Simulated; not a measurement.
# NBa2H, a composed functional: a self-consistent calculation at fixed positions

Program: an electronic-structure code (development build), plane waves with its own PAW datasets. The cell is strained, with displaced atoms. It was generated, and needn't be a real material.

## Input

Lengths are in Å, energies in eV and positions fractional. Keys for the starting density, mixing and convergence are left out.

```yaml
crystal:
  lattice:
    - [3.981835, 0.011494, -0.005275]
    - [-1.980963, 3.45507, -0.000182]
    - [-0.015587, -2.312732, 6.753664]
  atoms:
    - { symbol: "N", position: [0.514921, 0.020486, 0.483768] }
    - { symbol: Ba, position: [0.277374, 0.446273, 0.777581] }
    - { symbol: Ba, position: [0.744917, 0.426161, 0.279755] }
    - { symbol: H, position: [0.043834, 0.072769, 0.973586] }
kpoints:
  mp_grid: { grid: [3, 4, 2], shift: [0, 0, 0] }
magnetization:
  spin_polarized: false
scf:
  occupations: { method: fermi_dirac }
hamiltonian:
  pseudopotentials: { kind: paw }
  xc:
    exchange: pbe
    correlation: pbe
    exx: { coeff: 0.238, omega: 0.131 }
basis:
  ecutwfc: 420
```

## Result

The hybrid ran on the mesh above. Its free energy and density were then corrected to a 5×6×3 mesh, by adding the change that a PBE run showed between the two meshes.

- Free energy: -12309.0907 eV per cell, -3077.2727 eV per atom (its zero depends on the PAW datasets)
- Valence electrons: 26
- k-points at the start of the run: 14
- Spin: not polarised

Electrons near each atom are the smooth valence density's integral over a sphere (radii in Å: N 1.02, Ba 1.40, H 0.66). The spheres may overlap, only waves up to 11 Å⁻¹ are summed, and the values aren't ionic charges.

| Atom | Electrons |
|---|---|
| N 1 | 4.65 |
| Ba 2 | 7.40 |
| Ba 3 | 7.50 |
| H 4 | 0.67 |

Long-wave Fourier components of the smooth valence density, as its integral over the cell times exp(-iG·r), in electrons:

| h k l | d, Å | Re | Im |
|---|---|---|---|
| 0 0 1 | 6.752 | -4.13 | -0.37 |
| 0 1 -1 | 3.412 | -2.63 | 0.70 |
| 1 0 0 | 3.409 | -3.92 | 0.22 |
| 1 -1 0 | 3.395 | -2.78 | -0.16 |
| 0 0 2 | 3.376 | -3.15 | 3.97 |
| 1 0 -1 | 3.277 | -3.35 | -1.95 |
| 0 1 0 | 3.273 | -2.76 | -3.97 |
| 1 -1 1 | 3.258 | -1.73 | 5.60 |
| 0 1 -2 | 2.859 | 8.41 | 2.56 |
| 1 0 1 | 2.853 | 10.3 | -1.61 |
| 1 -1 -1 | 2.849 | 10.2 | -2.00 |
| 1 0 -2 | 2.635 | -1.78 | 0.61 |
| 0 1 1 | 2.629 | -2.70 | -0.20 |
| 1 -1 2 | 2.622 | -2.44 | -0.17 |

This state isn't known to be the ground state.
